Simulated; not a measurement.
# Pd5Ce, r2SCAN +U: a self-consistent calculation at fixed positions

Program: an electronic-structure code (development build), plane waves with its own PAW datasets. The cell is a known structure type with other elements put in, at an estimated volume. It was generated, and needn't be a real material.

## Input

Lengths are in Å, energies in eV and positions fractional. Keys for the starting density, mixing and convergence are left out.

```yaml
crystal:
  lattice:
    - [2.67483639, 4.63294859, 0.0]
    - [-2.67483639, 4.63294859, 0.0]
    - [0.0, 0.0, 4.47252852]
  atoms:
    - { symbol: Pd, position: [0.3333, 0.3334, 0.0] }
    - { symbol: Pd, position: [0.6666, 0.6667, 0.0] }
    - { symbol: Pd, position: [0.5, 0.5, 0.5] }
    - { symbol: Pd, position: [0.5, 0.0, 0.5] }
    - { symbol: Pd, position: [0.0, 0.5, 0.5] }
    - { symbol: Ce, position: [0.0, 0.0, 0.0] }
kpoints:
  mp_grid: { grid: [4, 4, 4], shift: [0.0, 0.0, 0.5] }
magnetization:
  spin_polarized: true
scf:
  occupations: { method: methfessel_paxton, width: 0.0174 }
hamiltonian:
  pseudopotentials: { kind: paw }
  xc: r2scan
  hubbard:
    projectors: all-electron-ortho-atomic
    sites: [{ species: Ce, l: f, u_eff: 7.22 }]
basis:
  ecutwfc: 500
```

## Result

- Free energy: -41521.2016 eV per cell, -6920.2003 eV per atom (its zero depends on the PAW datasets)
- Energy extrapolated to zero smearing: -41521.2016 eV per cell
- Valence electrons: 102
- k-points at the start of the run: 32 (the crystal's symmetry wasn't imposed)
- Spin: collinear
- Total spin moment of the cell: about 0.2 μB

Electrons near each atom are the smooth valence density's integral over a sphere (radii in Å: Pd 1.40, Ce 1.40). The spheres may overlap, only waves up to 11 Å⁻¹ are summed, and the values aren't ionic charges. The spin moments are the program's own, from other spheres that don't overlap.

| Atom | Electrons | Spin moment, μB |
|---|---|---|
| Pd 1 | 17.40 | -0.18 |
| Pd 2 | 17.40 | -0.18 |
| Pd 3 | 17.41 | -0.20 |
| Pd 4 | 17.41 | -0.20 |
| Pd 5 | 17.41 | -0.20 |
| Ce 6 | 9.20 | 1.02 |

Eigenvalues of the Hubbard occupation matrices (spin up; spin down):

- Ce 6 4f: 0.00 0.00 0.01 0.01 0.01 0.01 1.00; 0.00 0.00 0.00 0.00 0.00 0.01 0.01

Long-wave Fourier components of the smooth valence density, as the integral over the cell of the density times exp(-iG·r), in electrons:

| h k l | d, Å | Re | Im |
|---|---|---|---|
| 0 1 0 | 4.633 | -22.2 | 0.00 |
| 1 0 0 | 4.633 | -22.2 | 0.00 |
| 1 1 0 | 4.633 | -22.2 | 0.00 |
| 0 0 1 | 4.473 | -7.18 | 0.00 |
| 0 1 1 | 3.218 | 5.05 | 0.00 |
| 0 1 -1 | 3.218 | 5.05 | 0.00 |
| 1 0 1 | 3.218 | 5.05 | 0.00 |
| 1 0 -1 | 3.218 | 5.05 | 0.00 |
| 1 1 1 | 3.218 | 5.05 | 0.00 |
| 1 1 -1 | 3.218 | 5.05 | 0.00 |
| 1 -1 0 | 2.675 | 14.0 | 0.01 |
| 1 2 0 | 2.675 | 14.0 | -0.01 |
| 2 1 0 | 2.675 | 14.0 | 0.01 |
| 0 2 0 | 2.317 | 20.6 | 0.01 |

This state isn't known to be the ground state. An open f shell has many self-consistent states, and a run often ends in a higher one.
